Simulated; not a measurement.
# Cl6Au4Cs2, r2SCAN: a self-consistent calculation at fixed positions

Program: an electronic-structure code (development build), plane waves with its own PAW datasets. The cell is a known structure type with other elements put in, then strained and with its atoms displaced. It was generated, and needn't be a real material.

## Input

Lengths are in Å, energies in eV and positions fractional. Keys for the starting density, mixing and convergence are left out.

```yaml
crystal:
  lattice:
    - [4.64636, 5.909987, -0.041299]
    - [4.652638, -5.915002, 0.008893]
    - [0.019157, 0.023702, -5.647879]
  atoms:
    - { symbol: Cl, position: [0.610192, 0.807102, 0.685146] }
    - { symbol: Cl, position: [0.380818, 0.198909, 0.259958] }
    - { symbol: Cl, position: [0.831172, 0.609776, 0.235435] }
    - { symbol: Cl, position: [0.206035, 0.44091, 0.72626] }
    - { symbol: Au, position: [0.874639, 0.868324, 0.957715] }
    - { symbol: Au, position: [0.160437, 0.153714, 0.510956] }
    - { symbol: Au, position: [0.153992, 0.19066, 0.964588] }
    - { symbol: Au, position: [0.851888, 0.849252, 0.486965] }
    - { symbol: Cs, position: [0.709835, 0.339012, 0.812286] }
    - { symbol: Cs, position: [0.29199, 0.681082, 0.212207] }
    - { symbol: Cl, position: [0.159108, 0.849423, 0.80242] }
    - { symbol: Cl, position: [0.835825, 0.095395, 0.264176] }
kpoints:
  mp_grid: { grid: [3, 3, 3], shift: [0.0, 0.5, 0.0] }
magnetization:
  spin_polarized: false
scf:
  occupations: { method: fermi_dirac }
  lower_state_search: "off"
hamiltonian:
  pseudopotentials: { kind: paw }
  xc: r2scan
basis:
  ecutwfc: 500
```

## Result

- Free energy: -70531.9693 eV per cell, -5877.6641 eV per atom (its zero depends on the PAW datasets)
- Energy extrapolated to zero smearing: -70531.9671 eV per cell
- Valence electrons: 136
- k-points at the start of the run: 14
- Spin: not polarised

Electrons near each atom are the smooth valence density's integral over a sphere (radii in Å: Cl 1.28, Au 1.40, Cs 1.40). The spheres may overlap, only waves up to 11 Å⁻¹ are summed, and the values aren't ionic charges.

| Atom | Electrons |
|---|---|
| Cl 1 | 6.58 |
| Cl 2 | 6.51 |
| Cl 3 | 6.43 |
| Cl 4 | 6.39 |
| Au 5 | 18.05 |
| Au 6 | 18.16 |
| Au 7 | 18.04 |
| Au 8 | 18.46 |
| Cs 9 | 6.68 |
| Cs 10 | 6.71 |
| Cl 11 | 6.33 |
| Cl 12 | 6.40 |

Long-wave Fourier components of the smooth valence density, as its integral over the cell times exp(-iG·r), in electrons:

| h k l | d, Å | Re | Im |
|---|---|---|---|
| 0 1 0 | 7.313 | 33.5 | 0.11 |
| 1 0 0 | 7.306 | 40.0 | -3.48 |
| 1 -1 0 | 5.912 | 59.8 | 2.29 |
| 0 0 1 | 5.648 | 1.35 | 6.64 |
| 1 1 0 | 4.649 | -16.6 | 6.46 |
| 1 0 1 | 4.491 | 6.94 | 1.51 |
| 0 1 1 | 4.470 | -3.94 | -1.49 |
| 0 1 -1 | 4.470 | -3.23 | -4.10 |
| 1 0 -1 | 4.445 | -0.31 | -5.72 |
| 1 -1 1 | 4.101 | -8.08 | 3.34 |
| 1 -1 -1 | 4.067 | -1.08 | -6.61 |
| 0 2 0 | 3.657 | -27.2 | 3.96 |
| 2 0 0 | 3.653 | -30.6 | 3.10 |
| 1 -2 0 | 3.631 | 30.7 | 5.61 |

This state isn't known to be the ground state.
